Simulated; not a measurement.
# EuP, r2SCAN: a self-consistent calculation at fixed positions

Program: an electronic-structure code (development build), plane waves with its own PAW datasets. The cell is a known structure type with other elements put in, at an estimated volume. It was generated, and needn't be a real material.

## Input

Lengths are in Å, energies in eV and positions fractional. Keys for the starting density, mixing and convergence are left out.

```yaml
crystal:
  lattice:
    - [0.0, 2.92666659, 2.92666659]
    - [2.92666659, 0.0, 2.92666659]
    - [2.92666659, 2.92666659, 0.0]
  atoms:
    - { symbol: Eu, position: [0.0, 0.0, 0.0], spin: 6.0 }
    - { symbol: P, position: [0.5, 0.5, 0.5] }
kpoints:
  mp_grid: { grid: [5, 5, 5], shift: [0.0, 0.0, 0.0] }
magnetization:
  spin_polarized: true
scf:
  occupations: { method: fermi_dirac }
hamiltonian:
  pseudopotentials: { kind: paw }
  xc: r2scan
basis:
  ecutwfc: 500
```

## Result

- Free energy: -9541.9820 eV per cell, -4770.9910 eV per atom (its zero depends on the PAW datasets)
- Energy extrapolated to zero smearing: -9541.9231 eV per cell
- Valence electrons: 22
- k-points at the start of the run: 10
- Spin: collinear
- Total spin moment of the cell: about 6.3 μB

Electrons near each atom are the smooth valence density's integral over a sphere (radii in Å: Eu 1.40, P 1.39). The spheres may overlap, only waves up to 11 Å⁻¹ are summed, and the values aren't ionic charges. The spin moments are the program's own, from other spheres that don't overlap.

| Atom | Electrons | Spin moment, μB |
|---|---|---|
| Eu 1 | 14.74 | 6.44 |
| P 2 | 4.53 | -0.23 |

Long-wave Fourier components of the smooth valence density, as its integral over the cell times exp(-iG·r), in electrons:

| h k l | d, Å | Re | Im |
|---|---|---|---|
| 0 1 0 | 3.379 | 8.29 | 0.00 |
| 1 0 0 | 3.379 | 8.29 | 0.00 |
| 0 0 1 | 3.379 | 8.29 | 0.00 |
| 1 1 1 | 3.379 | 8.29 | 0.00 |
| 0 1 1 | 2.927 | 11.2 | 0.00 |
| 1 0 1 | 2.927 | 11.2 | 0.00 |
| 1 1 0 | 2.927 | 11.2 | 0.00 |
| 1 -1 0 | 2.070 | 6.63 | 0.00 |
| 0 1 -1 | 2.070 | 6.63 | 0.00 |
| 1 0 -1 | 2.070 | 6.63 | 0.00 |
| 1 1 2 | 2.070 | 6.63 | 0.00 |
| 1 2 1 | 2.070 | 6.63 | 0.00 |
| 2 1 1 | 2.070 | 6.63 | 0.00 |
| 1 -1 1 | 1.765 | 4.80 | 0.00 |

This state isn't known to be the ground state.
